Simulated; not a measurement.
# AgGd, PBE: a self-consistent calculation at fixed positions

Program: an electronic-structure code (development build), plane waves with its own PAW datasets. The cell matches entry 1509357 of the Crystallography Open Database, at 1.000 times its volume per atom.

## Input

Lengths are in Å, energies in eV and positions fractional. Keys for the starting density, mixing and convergence are left out.

```yaml
crystal:
  lattice:
    - [3.672354, 0.0, 0.0]
    - [0.0, 3.672354, 0.0]
    - [0.0, 0.0, 3.672354]
  atoms:
    - { symbol: Ag, position: [0.0, 0.0, 0.0] }
    - { symbol: Gd, position: [0.5, 0.5, 0.5] }
kpoints:
  mp_grid: { grid: [5, 5, 5], shift: [0.0, 0.0, 0.0] }
magnetization:
  spin_polarized: false
scf:
  occupations: { method: fermi_dirac }
  lower_state_search: "off"
hamiltonian:
  pseudopotentials: { kind: paw }
  xc: pbe
basis:
  ecutwfc: 420
```

## Result

- Free energy: -16916.4673 eV per cell, -8458.2337 eV per atom (its zero depends on the PAW datasets)
- Energy extrapolated to zero smearing: -16916.0303 eV per cell
- Valence electrons: 37
- k-points at the start of the run: 10
- Spin: not polarised

Electrons near each atom are the smooth valence density's integral over a sphere (radii in Å: Ag 1.40, Gd 1.40). The spheres may overlap, only waves up to 11 Å⁻¹ are summed, and the values aren't ionic charges.

| Atom | Electrons |
|---|---|
| Ag 1 | 18.10 |
| Gd 2 | 15.82 |

Long-wave Fourier components of the smooth valence density, as its integral over the cell times exp(-iG·r), in electrons:

| h k l | d, Å | Re | Im |
|---|---|---|---|
| 0 0 1 | 3.672 | 2.14 | 0.00 |
| 0 1 0 | 3.672 | 2.14 | 0.00 |
| 1 0 0 | 3.672 | 2.14 | 0.00 |
| 0 1 1 | 2.597 | 20.4 | 0.00 |
| 0 1 -1 | 2.597 | 20.4 | 0.00 |
| 1 0 1 | 2.597 | 20.4 | 0.00 |
| 1 0 -1 | 2.597 | 20.4 | 0.00 |
| 1 1 0 | 2.597 | 20.4 | 0.00 |
| 1 -1 0 | 2.597 | 20.4 | 0.00 |
| 1 1 1 | 2.120 | 1.61 | 0.00 |
| 1 1 -1 | 2.120 | 1.61 | 0.00 |
| 1 -1 1 | 2.120 | 1.61 | 0.00 |
| 1 -1 -1 | 2.120 | 1.61 | 0.00 |
| 0 0 2 | 1.836 | 13.1 | 0.00 |

This state isn't known to be the ground state.
